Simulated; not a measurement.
# Li4Ca4Sn4, PBE: a self-consistent calculation at fixed positions

Program: an electronic-structure code (development build), plane waves with its own PAW datasets. The cell is a known structure type with other elements put in, then strained and with its atoms displaced. It was generated, and needn't be a real material.

## Input

Lengths are in Å, energies in eV and positions fractional. Keys for the starting density, mixing and convergence are left out.

```yaml
crystal:
  lattice:
    - [7.854743, -0.160281, -0.159247]
    - [-0.095027, 4.781153, -0.066666]
    - [-0.177076, -0.125034, 8.750967]
  atoms:
    - { symbol: Li, position: [0.643597, 0.3237, 0.090813] }
    - { symbol: Li, position: [0.908163, 0.681218, 0.584082] }
    - { symbol: Li, position: [0.171679, 0.2776, 0.452794] }
    - { symbol: Li, position: [0.34939, 0.785085, 0.913676] }
    - { symbol: Ca, position: [0.507228, 0.277789, 0.691718] }
    - { symbol: Ca, position: [0.928385, 0.837823, 0.165926] }
    - { symbol: Ca, position: [0.995091, 0.230137, 0.76816] }
    - { symbol: Ca, position: [0.470197, 0.764081, 0.288582] }
    - { symbol: Sn, position: [0.242016, 0.31522, 0.080523] }
    - { symbol: Sn, position: [0.194252, 0.674812, 0.582907] }
    - { symbol: Sn, position: [0.794754, 0.247987, 0.366238] }
    - { symbol: Sn, position: [0.701548, 0.776283, 0.877411] }
kpoints:
  mp_grid: { grid: [3, 4, 2], shift: [0.0, 0.5, 0.0] }
magnetization:
  spin_polarized: false
scf:
  occupations: { method: fermi_dirac }
  lower_state_search: "off"
hamiltonian:
  pseudopotentials: { kind: paw }
  xc: pbe
basis:
  ecutwfc: 420
```

## Result

- Free energy: -32186.6119 eV per cell, -2682.2177 eV per atom (its zero depends on the PAW datasets)
- Energy extrapolated to zero smearing: -32186.4680 eV per cell
- Valence electrons: 108
- k-points at the start of the run: 12
- Spin: not polarised

Electrons near each atom are the smooth valence density's integral over a sphere (radii in Å: Li 1.40, Ca 1.40, Sn 1.40). The spheres may overlap, only waves up to 11 Å⁻¹ are summed, and the values aren't ionic charges.

| Atom | Electrons |
|---|---|
| Li 1 | 2.66 |
| Li 2 | 2.96 |
| Li 3 | 2.98 |
| Li 4 | 2.63 |
| Ca 5 | 8.36 |
| Ca 6 | 8.45 |
| Ca 7 | 8.41 |
| Ca 8 | 8.34 |
| Sn 9 | 12.20 |
| Sn 10 | 12.41 |
| Sn 11 | 12.27 |
| Sn 12 | 12.29 |

Long-wave Fourier components of the smooth valence density, as its integral over the cell times exp(-iG·r), in electrons:

| h k l | d, Å | Re | Im |
|---|---|---|---|
| 0 0 1 | 8.743 | 0.61 | 0.93 |
| 1 0 0 | 7.845 | 4.36 | 1.62 |
| 1 0 -1 | 5.963 | -6.14 | 3.28 |
| 1 0 1 | 5.723 | -1.68 | 2.28 |
| 0 1 0 | 4.777 | -5.25 | -1.36 |
| 0 0 2 | 4.371 | -7.10 | -3.90 |
| 0 1 -1 | 4.245 | 7.37 | 4.41 |
| 1 -1 0 | 4.157 | 3.02 | 14.6 |
| 0 1 1 | 4.141 | 2.02 | -1.42 |
| 1 1 0 | 4.007 | 0.79 | 6.16 |
| 2 0 0 | 3.922 | -11.8 | -0.19 |
| 1 0 -2 | 3.888 | 30.6 | -5.77 |
| 1 -1 1 | 3.759 | 30.3 | 4.86 |
| 1 0 2 | 3.753 | -23.0 | -19.0 |

This state isn't known to be the ground state.
